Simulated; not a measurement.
# LaP, RPBE: a self-consistent calculation at fixed positions

Program: an electronic-structure code (development build), plane waves with its own PAW datasets. The cell is a known structure type with other elements put in, then strained and with its atoms displaced. It was generated, and needn't be a real material.

## Input

Lengths are in Å, energies in eV and positions fractional. Keys for the starting density, mixing and convergence are left out.

```yaml
crystal:
  lattice:
    - [-0.004199, 2.946891, 2.901336]
    - [3.115805, -0.056351, 2.953488]
    - [3.128789, 3.012027, -0.069336]
  atoms:
    - { symbol: La, position: [0.997786, 0.995087, 0.995762] }
    - { symbol: P, position: [0.49379, 0.500296, 0.502153] }
kpoints:
  mp_grid: { grid: [5, 5, 5], shift: [0.5, 0.0, 0.0] }
magnetization:
  spin_polarized: false
scf:
  occupations: { method: fermi_dirac }
  lower_state_search: "off"
hamiltonian:
  pseudopotentials: { kind: paw }
  xc: rpbe
basis:
  ecutwfc: 420
```

## Result

- Free energy: -7021.8361 eV per cell, -3510.9180 eV per atom (its zero depends on the PAW datasets)
- Energy extrapolated to zero smearing: -7021.8339 eV per cell
- Valence electrons: 16
- k-points at the start of the run: 63
- Spin: not polarised

Electrons near each atom are the smooth valence density's integral over a sphere (radii in Å: La 1.40, P 1.39). The spheres may overlap, only waves up to 11 Å⁻¹ are summed, and the values aren't ionic charges.

| Atom | Electrons |
|---|---|
| La 1 | 8.18 |
| P 2 | 4.53 |

Long-wave Fourier components of the smooth valence density, as its integral over the cell times exp(-iG·r), in electrons:

| h k l | d, Å | Re | Im |
|---|---|---|---|
| 0 0 1 | 3.556 | 2.58 | 0.17 |
| 0 1 0 | 3.536 | 2.57 | 0.17 |
| 1 0 0 | 3.452 | 2.53 | -0.03 |
| 1 1 1 | 3.445 | 2.50 | 0.30 |
| 0 1 1 | 3.124 | 6.33 | 0.21 |
| 1 0 1 | 3.006 | 5.86 | 0.21 |
| 1 1 0 | 2.960 | 5.67 | 0.24 |
| 1 1 2 | 2.169 | 2.41 | 0.19 |
| 1 -1 0 | 2.163 | 2.40 | -0.01 |
| 1 0 -1 | 2.155 | 2.35 | 0.00 |
| 0 1 -1 | 2.153 | 2.32 | 0.01 |
| 1 2 1 | 2.143 | 2.29 | 0.20 |
| 2 1 1 | 2.067 | 1.96 | 0.16 |
| 0 1 2 | 1.879 | 1.03 | 0.10 |

This state isn't known to be the ground state.
